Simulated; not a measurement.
# GdInPd2, PBE: a self-consistent calculation at fixed positions

Program: an electronic-structure code (development build), plane waves with its own PAW datasets. The cell matches entry 1523492 of the Crystallography Open Database, at 0.982 times its volume per atom.

## Input

Lengths are in Å, energies in eV and positions fractional. Keys for the starting density, mixing and convergence are left out.

```yaml
crystal:
  lattice:
    - [0.0, 3.357303, 3.357303]
    - [3.357303, 0.0, 3.357303]
    - [3.357303, 3.357303, 0.0]
  atoms:
    - { symbol: Gd, position: [0.5, 0.5, 0.5] }
    - { symbol: In, position: [0.0, 0.0, 0.0] }
    - { symbol: Pd, position: [0.25, 0.25, 0.25] }
    - { symbol: Pd, position: [0.75, 0.75, 0.75] }
kpoints:
  mp_grid: { grid: [5, 5, 5], shift: [0.0, 0.0, 0.0] }
magnetization:
  spin_polarized: false
scf:
  occupations: { method: fermi_dirac }
  lower_state_search: "off"
hamiltonian:
  pseudopotentials: { kind: paw }
  xc: pbe
basis:
  ecutwfc: 420
```

## Result

- Free energy: -28871.5897 eV per cell, -7217.8974 eV per atom (its zero depends on the PAW datasets)
- Energy extrapolated to zero smearing: -28871.1610 eV per cell
- Valence electrons: 67
- k-points at the start of the run: 10
- Spin: not polarised

Electrons near each atom are the smooth valence density's integral over a sphere (radii in Å: Gd 1.40, In 1.40, Pd 1.40). The spheres may overlap, only waves up to 11 Å⁻¹ are summed, and the values aren't ionic charges.

| Atom | Electrons |
|---|---|
| Gd 1 | 15.99 |
| In 2 | 11.55 |
| Pd 3 | 17.33 |
| Pd 4 | 17.33 |

Long-wave Fourier components of the smooth valence density, as its integral over the cell times exp(-iG·r), in electrons:

| h k l | d, Å | Re | Im |
|---|---|---|---|
| 0 0 1 | 3.877 | -3.53 | 0.00 |
| 0 1 0 | 3.877 | -3.53 | 0.00 |
| 1 0 0 | 3.877 | -3.53 | 0.00 |
| 1 1 1 | 3.877 | -3.53 | 0.00 |
| 0 1 1 | 3.357 | -5.53 | 0.00 |
| 1 0 1 | 3.357 | -5.53 | 0.00 |
| 1 1 0 | 3.357 | -5.53 | 0.00 |
| 0 1 -1 | 2.374 | 32.8 | 0.00 |
| 1 0 -1 | 2.374 | 32.8 | 0.00 |
| 1 1 2 | 2.374 | 32.8 | 0.00 |
| 1 -1 0 | 2.374 | 32.8 | 0.00 |
| 1 2 1 | 2.374 | 32.8 | 0.00 |
| 2 1 1 | 2.374 | 32.8 | 0.00 |
| 0 1 2 | 2.025 | -1.90 | 0.00 |

This state isn't known to be the ground state.
